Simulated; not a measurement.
# FeV3, PBE: a self-consistent calculation at fixed positions

Program: an electronic-structure code (development build), plane waves with its own PAW datasets. The cell is a known structure type with other elements put in, at an estimated volume. It was generated, and needn't be a real material.

## Input

Lengths are in Å, energies in eV and positions fractional. Keys for the starting density, mixing and convergence are left out.

```yaml
crystal:
  lattice:
    - [3.71729761, 0.0, 0.0]
    - [0.0, 3.71729761, 0.0]
    - [0.0, 0.0, 3.71729761]
  atoms:
    - { symbol: Fe, position: [0.0, 0.0, 0.0] }
    - { symbol: V, position: [0.0, 0.5, 0.5] }
    - { symbol: V, position: [0.5, 0.0, 0.5] }
    - { symbol: V, position: [0.5, 0.5, 0.0] }
kpoints:
  mp_grid: { grid: [5, 5, 5], shift: [0.5, 0.5, 0.5] }
magnetization:
  spin_polarized: true
  magnetic_field: -91.63
scf:
  occupations: { method: fermi_dirac }
hamiltonian:
  pseudopotentials: { kind: paw }
  xc: pbe
basis:
  ecutwfc: 420
```

## Result

- Free energy: -13217.2102 eV per cell, -3304.3026 eV per atom (its zero depends on the PAW datasets)
- Energy extrapolated to zero smearing: -13217.0872 eV per cell
- Valence electrons: 55
- k-points at the start of the run: 10
- Spin: collinear
- Total spin moment of the cell: about -1.4 μB

Electrons near each atom are the smooth valence density's integral over a sphere (radii in Å: Fe 1.40, V 1.40). The spheres may overlap, only waves up to 11 Å⁻¹ are summed, and the values aren't ionic charges. The spin moments are the program's own, from other spheres that don't overlap.

| Atom | Electrons | Spin moment, μB |
|---|---|---|
| Fe 1 | 16.04 | -1.30 |
| V 2 | 12.52 | -0.01 |
| V 3 | 12.52 | -0.01 |
| V 4 | 12.52 | -0.01 |

Long-wave Fourier components of the smooth valence density, as its integral over the cell times exp(-iG·r), in electrons:

| h k l | d, Å | Re | Im |
|---|---|---|---|
| 0 0 1 | 3.717 | 3.16 | 0.00 |
| 0 1 0 | 3.717 | 3.16 | 0.00 |
| 1 0 0 | 3.717 | 3.16 | 0.00 |
| 0 1 1 | 2.628 | 3.04 | 0.00 |
| 0 1 -1 | 2.628 | 3.04 | 0.00 |
| 1 0 1 | 2.628 | 3.04 | 0.00 |
| 1 0 -1 | 2.628 | 3.04 | 0.00 |
| 1 1 0 | 2.628 | 3.04 | 0.00 |
| 1 -1 0 | 2.628 | 3.04 | 0.00 |
| 1 1 1 | 2.146 | 27.3 | 0.00 |
| 1 1 -1 | 2.146 | 27.3 | 0.00 |
| 1 -1 1 | 2.146 | 27.3 | 0.00 |
| 1 -1 -1 | 2.146 | 27.3 | 0.00 |
| 0 0 2 | 1.859 | 23.2 | 0.00 |

This state isn't known to be the ground state.
